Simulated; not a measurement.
# NaO2Cu, a composed functional: a self-consistent calculation at fixed positions

Program: an electronic-structure code (development build), plane waves with its own PAW datasets. The cell is a known structure type with other elements put in, at an estimated volume. It was generated, and needn't be a real material.

## Input

Lengths are in Å, energies in eV and positions fractional. Keys for the starting density, mixing and convergence are left out.

```yaml
crystal:
  lattice:
    - [3.13242971, 0.0, 0.0]
    - [-1.56621435, 2.71276688, 0.0]
    - [0.0, -1.80850754, 5.23487224]
  atoms:
    - { symbol: Na, position: [0.0, 0.0, 0.0] }
    - { symbol: O, position: [0.234, 0.468, 0.702] }
    - { symbol: O, position: [0.766, 0.532, 0.298] }
    - { symbol: Cu, position: [0.5, 0.0, 0.5], spin: 1.0 }
kpoints:
  mp_grid: { grid: [7, 7, 4], shift: [0, 0, 0] }
magnetization:
  spin_polarized: true
scf:
  occupations: { method: fermi_dirac }
hamiltonian:
  pseudopotentials: { kind: paw }
  xc: { preset: r2scan0, exx: 0.323 }
basis:
  ecutwfc: 500
```

## Result

- Free energy: -9251.4502 eV per cell, -2312.8625 eV per atom (its zero depends on the PAW datasets)
- Energy extrapolated to zero smearing: -9251.4502 eV per cell
- Valence electrons: 40
- k-points at the start of the run: 60
- Spin: collinear
- Total spin moment of the cell: about 2.0 μB

Electrons near each atom are the smooth valence density's integral over a sphere (radii in Å: Na 1.40, O 0.95, Cu 1.40). The spheres may overlap, only waves up to 11 Å⁻¹ are summed, and the values aren't ionic charges. The spin moments are the program's own, from other spheres that don't overlap.

| Atom | Electrons | Spin moment, μB |
|---|---|---|
| Na 1 | 8.54 | 0.00 |
| O 2 | 5.64 | 0.48 |
| O 3 | 5.64 | 0.48 |
| Cu 4 | 18.57 | 1.11 |

Long-wave Fourier components of the smooth valence density, as its integral over the cell times exp(-iG·r), in electrons:

| h k l | d, Å | Re | Im |
|---|---|---|---|
| 0 0 1 | 5.235 | -12.4 | 0.00 |
| 0 1 -1 | 2.673 | -6.35 | 0.00 |
| 1 0 0 | 2.673 | -6.35 | 0.00 |
| 1 -1 0 | 2.673 | -6.35 | 0.00 |
| 0 0 2 | 2.617 | 12.9 | 0.00 |
| 0 1 0 | 2.564 | 11.6 | 0.00 |
| 1 0 -1 | 2.564 | 11.6 | 0.00 |
| 1 -1 1 | 2.564 | 11.6 | 0.00 |
| 0 1 -2 | 2.232 | 24.4 | 0.00 |
| 1 0 1 | 2.232 | 24.4 | 0.00 |
| 1 -1 -1 | 2.232 | 24.4 | 0.00 |
| 0 1 1 | 2.053 | -3.12 | 0.00 |
| 1 0 -2 | 2.053 | -3.12 | 0.00 |
| 1 -1 2 | 2.053 | -3.12 | 0.00 |

This state isn't known to be the ground state.
